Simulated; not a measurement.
# Se4SnCdCu2, PBE: a self-consistent calculation at fixed positions

Program: an electronic-structure code (development build), plane waves with its own PAW datasets. The cell matches entry 1531985 of the Crystallography Open Database, at 0.995 times its volume per atom.

## Input

Lengths are in Å, energies in eV and positions fractional. Keys for the starting density, mixing and convergence are left out.

```yaml
crystal:
  lattice:
    - [0.0, 5.823193, 0.0]
    - [5.823193, 0.0, 0.0]
    - [2.911596, 2.911596, -5.69168]
  atoms:
    - { symbol: Se, position: [0.39975, 0.39975, 0.7247] }
    - { symbol: Se, position: [0.60025, 0.12445, 0.2753] }
    - { symbol: Se, position: [0.87555, 0.87555, 0.7247] }
    - { symbol: Se, position: [0.12445, 0.60025, 0.2753] }
    - { symbol: Sn, position: [0.5, 0.5, 0.0] }
    - { symbol: Cd, position: [0.0, 0.0, 0.0] }
    - { symbol: Cu, position: [0.75, 0.25, 0.5] }
    - { symbol: Cu, position: [0.25, 0.75, 0.5] }
kpoints:
  mp_grid: { grid: [4, 4, 3], shift: [0.0, 0.0, 0.0] }
magnetization:
  spin_polarized: false
scf:
  occupations: { method: fermi_dirac }
  lower_state_search: "off"
hamiltonian:
  pseudopotentials: { kind: paw }
  xc: pbe
basis:
  ecutwfc: 420
```

## Result

- Free energy: -49408.0684 eV per cell, -6176.0085 eV per atom (its zero depends on the PAW datasets)
- Energy extrapolated to zero smearing: -49408.0602 eV per cell
- Valence electrons: 136
- k-points at the start of the run: 17
- Spin: not polarised

Electrons near each atom are the smooth valence density's integral over a sphere (radii in Å: Se 1.40, Sn 1.40, Cd 1.40, Cu 1.40). The spheres may overlap, only waves up to 11 Å⁻¹ are summed, and the values aren't ionic charges.

| Atom | Electrons |
|---|---|
| Se 1 | 15.13 |
| Se 2 | 15.13 |
| Se 3 | 15.13 |
| Se 4 | 15.13 |
| Sn 5 | 12.36 |
| Cd 6 | 18.69 |
| Cu 7 | 18.58 |
| Cu 8 | 18.58 |

Long-wave Fourier components of the smooth valence density, as its integral over the cell times exp(-iG·r), in electrons:

| h k l | d, Å | Re | Im |
|---|---|---|---|
| 0 0 1 | 5.692 | -14.7 | 0.00 |
| 0 1 0 | 5.184 | 3.23 | 0.00 |
| 0 1 1 | 5.184 | 3.22 | 0.00 |
| 1 0 0 | 5.184 | 3.23 | 0.00 |
| 1 0 1 | 5.184 | 3.22 | 0.00 |
| 1 1 1 | 4.118 | -6.50 | 0.00 |
| 1 -1 0 | 4.118 | -6.50 | 0.00 |
| 1 1 0 | 3.336 | 53.6 | 45.6 |
| 1 1 2 | 3.336 | 53.6 | -45.6 |
| 1 -1 -1 | 3.336 | 53.6 | -45.6 |
| 1 -1 1 | 3.336 | 53.6 | 45.6 |
| 0 1 2 | 3.179 | 8.45 | 0.00 |
| 0 1 -1 | 3.179 | 8.45 | 0.00 |
| 1 0 -1 | 3.179 | 8.45 | 0.00 |

This state isn't known to be the ground state.
